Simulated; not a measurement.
# Se2Ca2Pb2, a composed functional: a self-consistent calculation at fixed positions

Program: an electronic-structure code (development build), plane waves with its own PAW datasets. The cell is a known structure type with other elements put in, then strained and with its atoms displaced. It was generated, and needn't be a real material.

## Input

Lengths are in Å, energies in eV and positions fractional. Keys for the starting density, mixing and convergence are left out.

```yaml
crystal:
  lattice:
    - [5.015599, 0.000227, -5.6e-05]
    - [-2.507603, 4.34363, 5.8e-05]
    - [-8.4e-05, 5.2e-05, 7.527634]
  atoms:
    - { symbol: Se, position: [0.332839, 0.592013, 0.251156] }
    - { symbol: Se, position: [0.672603, 0.34349, 0.733761] }
    - { symbol: Ca, position: [0.990894, 0.012787, 0.993284] }
    - { symbol: Ca, position: [0.982104, 0.989261, 0.491708] }
    - { symbol: Pb, position: [0.302822, 0.682481, 0.736486] }
    - { symbol: Pb, position: [0.697921, 0.365613, 0.23751] }
kpoints:
  mp_grid: { grid: [4, 4, 3], shift: [0.0, 0.0, 0.5] }
magnetization:
  spin_polarized: false
scf:
  occupations: { method: fermi_dirac }
  lower_state_search: "off"
hamiltonian:
  pseudopotentials: { kind: paw }
  xc: { exchange: r2scan, correlation: pbe }
basis:
  ecutwfc: 500
```

## Result

- Free energy: -38439.6530 eV per cell, -6406.6088 eV per atom (its zero depends on the PAW datasets)
- Energy extrapolated to zero smearing: -38439.5916 eV per cell
- Valence electrons: 80
- k-points at the start of the run: 26
- Spin: not polarised

Electrons near each atom are the smooth valence density's integral over a sphere (radii in Å: Se 1.40, Ca 1.40, Pb 1.40). The spheres may overlap, only waves up to 11 Å⁻¹ are summed, and the values aren't ionic charges.

| Atom | Electrons |
|---|---|
| Se 1 | 15.07 |
| Se 2 | 15.00 |
| Ca 3 | 8.35 |
| Ca 4 | 8.36 |
| Pb 5 | 12.09 |
| Pb 6 | 12.14 |

Long-wave Fourier components of the smooth valence density, as its integral over the cell times exp(-iG·r), in electrons:

| h k l | d, Å | Re | Im |
|---|---|---|---|
| 0 0 1 | 7.528 | -1.70 | -0.21 |
| 1 0 0 | 4.344 | -5.12 | 1.42 |
| 0 1 0 | 4.344 | -15.1 | -2.17 |
| 1 -1 0 | 4.343 | -5.34 | 0.99 |
| 0 0 2 | 3.764 | -29.4 | -4.06 |
| 1 0 -1 | 3.762 | 4.93 | -0.28 |
| 1 0 1 | 3.762 | -3.58 | 0.30 |
| 0 1 1 | 3.762 | 2.49 | 4.55 |
| 0 1 -1 | 3.762 | -1.28 | -7.00 |
| 1 -1 -1 | 3.762 | -8.23 | 7.83 |
| 1 -1 1 | 3.762 | 9.72 | -6.89 |
| 1 0 -2 | 2.845 | 23.2 | -1.80 |
| 0 1 2 | 2.845 | 30.9 | 4.88 |
| 1 0 2 | 2.845 | 26.9 | 3.52 |

This state isn't known to be the ground state.
